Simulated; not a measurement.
# O8Ag2I2, PBEsol: a self-consistent calculation at fixed positions

Program: an electronic-structure code (development build), plane waves with its own PAW datasets. The cell is disordered. It was generated, and needn't be a real material.

## Input

Lengths are in Å, energies in eV and positions fractional. Keys for the starting density, mixing and convergence are left out.

```yaml
crystal:
  lattice:
    - [4.713278, -0.324939, 0.55493]
    - [-0.570063, 6.748423, 0.151363]
    - [-1.036844, 0.222131, 5.862171]
  atoms:
    - { symbol: O, position: [0.235527, 0.316104, 0.384695] }
    - { symbol: O, position: [0.81885, 0.360548, 0.358943] }
    - { symbol: O, position: [0.611804, 0.678744, 0.796315] }
    - { symbol: O, position: [0.556802, 0.515427, 0.51701] }
    - { symbol: O, position: [0.00452, 0.138648, 0.998914] }
    - { symbol: O, position: [0.197439, 0.907889, 0.589764] }
    - { symbol: O, position: [0.340496, 0.050702, 0.298073] }
    - { symbol: O, position: [0.838949, 0.755369, 0.389988] }
    - { symbol: Ag, position: [0.071329, 0.530391, 0.707922] }
    - { symbol: Ag, position: [0.538764, 0.308502, 0.977747] }
    - { symbol: I, position: [0.354347, 0.699655, 0.162329] }
    - { symbol: I, position: [0.729276, 0.04121, 0.622241] }
kpoints:
  mp_grid: { grid: [4, 3, 3], shift: [0.0, 0.0, 0.5] }
magnetization:
  spin_polarized: false
scf:
  occupations: { method: cold, width: 0.0766 }
  lower_state_search: "off"
hamiltonian:
  pseudopotentials: { kind: paw }
  xc: pbesol
basis:
  ecutwfc: 420
```

## Result

- Free energy: -34362.1059 eV per cell, -2863.5088 eV per atom (its zero depends on the PAW datasets)
- Energy extrapolated to zero smearing: -34362.1068 eV per cell
- Valence electrons: 120
- k-points at the start of the run: 19
- Spin: not polarised

Electrons near each atom are the smooth valence density's integral over a sphere (radii in Å: O 0.95, Ag 1.40, I 1.40). The spheres may overlap, only waves up to 11 Å⁻¹ are summed, and the values aren't ionic charges.

| Atom | Electrons |
|---|---|
| O 1 | 5.18 |
| O 2 | 5.22 |
| O 3 | 5.28 |
| O 4 | 5.19 |
| O 5 | 5.22 |
| O 6 | 5.24 |
| O 7 | 5.20 |
| O 8 | 5.23 |
| Ag 9 | 17.72 |
| Ag 10 | 17.70 |
| I 11 | 14.70 |
| I 12 | 14.56 |

Long-wave Fourier components of the smooth valence density, as its integral over the cell times exp(-iG·r), in electrons:

| h k l | d, Å | Re | Im |
|---|---|---|---|
| 0 1 0 | 6.684 | -13.4 | -3.72 |
| 0 0 1 | 5.934 | -6.91 | 8.41 |
| 1 0 0 | 4.698 | -9.97 | -0.76 |
| 0 1 1 | 4.590 | -4.96 | -14.0 |
| 0 1 -1 | 4.300 | -7.48 | -4.59 |
| 1 -1 0 | 4.136 | -10.0 | 4.01 |
| 1 0 -1 | 3.776 | -3.57 | -17.6 |
| 1 1 0 | 3.606 | 8.70 | 10.9 |
| 1 0 1 | 3.597 | -27.0 | 5.04 |
| 1 -1 -1 | 3.536 | 8.25 | 1.22 |
| 0 2 0 | 3.342 | 0.94 | -7.06 |
| 1 -1 1 | 3.266 | -2.30 | -12.1 |
| 1 1 -1 | 3.085 | 31.5 | 7.43 |
| 1 1 1 | 3.077 | -0.62 | -8.89 |

This state isn't known to be the ground state.
